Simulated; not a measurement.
# Ru4Pr2Ge4, PBE: a self-consistent calculation at fixed positions

Program: an electronic-structure code (development build), plane waves with its own PAW datasets. The cell is disordered. It was generated, and needn't be a real material.

## Input

Lengths are in Å, energies in eV and positions fractional. Keys for the starting density, mixing and convergence are left out.

```yaml
crystal:
  lattice:
    - [5.997688, 0.186529, 0.672552]
    - [-1.225184, 5.916312, -0.922984]
    - [0.938645, 0.885186, 5.808951]
  atoms:
    - { symbol: Ru, position: [0.148508, 0.315697, 0.143882] }
    - { symbol: Ru, position: [0.528102, 0.614516, 0.915344] }
    - { symbol: Ru, position: [0.291458, 0.735439, 0.343832] }
    - { symbol: Ru, position: [0.852769, 0.980495, 0.418622] }
    - { symbol: Pr, position: [0.969124, 0.412467, 0.72726] }
    - { symbol: Pr, position: [0.380839, 0.024432, 0.754697] }
    - { symbol: Ge, position: [0.472955, 0.459992, 0.5242] }
    - { symbol: Ge, position: [0.462474, 0.150576, 0.263093] }
    - { symbol: Ge, position: [0.874595, 0.939601, 0.840163] }
    - { symbol: Ge, position: [0.904347, 0.62273, 0.189736] }
kpoints:
  mp_grid: { grid: [3, 3, 3], shift: [0.0, 0.0, 0.0] }
magnetization:
  spin_polarized: false
scf:
  occupations: { method: fermi_dirac }
  lower_state_search: "off"
hamiltonian:
  pseudopotentials: { kind: paw }
  xc: pbe
basis:
  ecutwfc: 420
```

## Result

- Free energy: -54562.1240 eV per cell, -5456.2124 eV per atom (its zero depends on the PAW datasets)
- Energy extrapolated to zero smearing: -54561.6973 eV per cell
- Valence electrons: 146
- k-points at the start of the run: 14
- Spin: not polarised

Electrons near each atom are the smooth valence density's integral over a sphere (radii in Å: Ru 1.40, Pr 1.40, Ge 1.40). The spheres may overlap, only waves up to 11 Å⁻¹ are summed, and the values aren't ionic charges.

| Atom | Electrons |
|---|---|
| Ru 1 | 15.04 |
| Ru 2 | 15.03 |
| Ru 3 | 15.05 |
| Ru 4 | 14.88 |
| Pr 5 | 10.46 |
| Pr 6 | 10.49 |
| Ge 7 | 13.11 |
| Ge 8 | 12.99 |
| Ge 9 | 12.99 |
| Ge 10 | 12.91 |

Long-wave Fourier components of the smooth valence density, as its integral over the cell times exp(-iG·r), in electrons:

| h k l | d, Å | Re | Im |
|---|---|---|---|
| 0 1 0 | 6.005 | -4.27 | 5.24 |
| 0 0 1 | 5.729 | -2.47 | -13.7 |
| 1 0 0 | 5.715 | -3.45 | -5.08 |
| 1 0 1 | 4.730 | -5.67 | -1.53 |
| 1 -1 0 | 4.581 | 16.2 | 8.93 |
| 0 1 1 | 4.178 | -8.34 | 4.66 |
| 0 1 -1 | 4.112 | -5.14 | -2.32 |
| 1 -1 1 | 3.995 | -1.49 | 11.8 |
| 1 1 0 | 3.806 | -3.29 | 10.6 |
| 1 0 -1 | 3.593 | 19.9 | 5.49 |
| 1 1 1 | 3.488 | -7.83 | -2.52 |
| 1 -1 -1 | 3.269 | 13.4 | -9.19 |
| 0 2 0 | 3.002 | 15.2 | -6.11 |
| 1 1 -1 | 2.925 | -30.0 | -24.8 |

This state isn't known to be the ground state.
